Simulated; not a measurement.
# CuO2H2, revPBE +U with spin-orbit coupling: a self-consistent calculation at fixed positions

Program: an electronic-structure code (development build), plane waves with its own PAW datasets. The cell is a known structure type with other elements put in, at an estimated volume. It was generated, and needn't be a real material.

## Input

Lengths are in Å, energies in eV and positions fractional. Keys for the starting density, mixing and convergence are left out.

```yaml
crystal:
  lattice:
    - [1.549811, 2.684349, 0.0]
    - [-1.549811, 2.684349, 0.0]
    - [0.0, 0.0, 4.701718]
  atoms:
    - { symbol: Cu, position: [0.0, 0.0, 0.0], spin: 1, spin_axis: [0.47583, 0.36063, 0.8022] }
    - { symbol: O, position: [0.3333, 0.3334, 0.2216] }
    - { symbol: O, position: [0.6667, 0.6666, 0.7784] }
    - { symbol: H, position: [0.3333, 0.3334, 0.4303] }
    - { symbol: H, position: [0.6667, 0.6666, 0.5697] }
kpoints:
  mp_grid: { grid: [7, 7, 4], shift: [0.0, 0.0, 0.0] }
magnetization:
  noncollinear: true
  spin_orbit: true
scf:
  occupations: { method: fermi_dirac }
hamiltonian:
  pseudopotentials: { kind: paw_fr }
  xc: revpbe
  hubbard:
    projectors: all-electron-ortho-atomic
    sites: [{ species: Cu, l: d, u_eff: 5.17 }]
basis:
  ecutwfc: 420
```

## Result

- Free energy: -7796.0325 eV per cell, -1559.2065 eV per atom (its zero depends on the PAW datasets)
- Energy extrapolated to zero smearing: -7796.0323 eV per cell
- Valence electrons: 33
- k-points at the start of the run: 99
- Spin: spinor wavefunctions
- Total spin moment of the cell: about (0.0, 0.0, 0.0) μB

Electrons near each atom are the smooth valence density's integral over a sphere (radii in Å: Cu 1.40, O 0.95, H 0.66). The spheres may overlap, only waves up to 11 Å⁻¹ are summed, and the values aren't ionic charges. The spin moments are the program's own, under a smooth weight round each atom that overlaps its neighbours', so an atom can show some of a neighbour's spin and they needn't add up to the total.

| Atom | Electrons | Spin moment (x, y, z), μB |
|---|---|---|
| Cu 1 | 18.78 | 0.00, 0.00, 0.03 |
| O 2 | 5.88 | 0.00, 0.00, 0.01 |
| O 3 | 5.88 | 0.00, 0.00, 0.01 |
| H 4 | 1.03 | 0.00, 0.00, 0.00 |
| H 5 | 1.03 | 0.00, 0.00, 0.00 |

Eigenvalues of the Hubbard occupation matrices (spin and orbital together):

- Cu 1 3d: 0.27 0.99 0.99 0.99 1.00 1.00 1.00 1.00 1.00 1.00

Long-wave Fourier components of the smooth valence density, as its integral over the cell times exp(-iG·r), in electrons:

| h k l | d, Å | Re | Im |
|---|---|---|---|
| 0 0 1 | 4.702 | 17.3 | 0.00 |
| 0 1 0 | 2.684 | 9.08 | 0.00 |
| 1 0 0 | 2.684 | 9.09 | 0.00 |
| 1 1 0 | 2.684 | 9.09 | 0.00 |
| 0 0 2 | 2.351 | 6.13 | 0.00 |
| 0 1 1 | 2.331 | 5.83 | 0.00 |
| 0 1 -1 | 2.331 | 18.9 | 0.00 |
| 1 0 1 | 2.331 | 5.83 | 0.00 |
| 1 0 -1 | 2.331 | 18.9 | 0.00 |
| 1 1 1 | 2.331 | 18.9 | 0.00 |
| 1 1 -1 | 2.331 | 5.84 | 0.00 |
| 0 1 2 | 1.768 | 11.4 | 0.00 |
| 0 1 -2 | 1.768 | 13.5 | 0.00 |
| 1 0 2 | 1.768 | 11.4 | 0.00 |

This state isn't known to be the ground state.
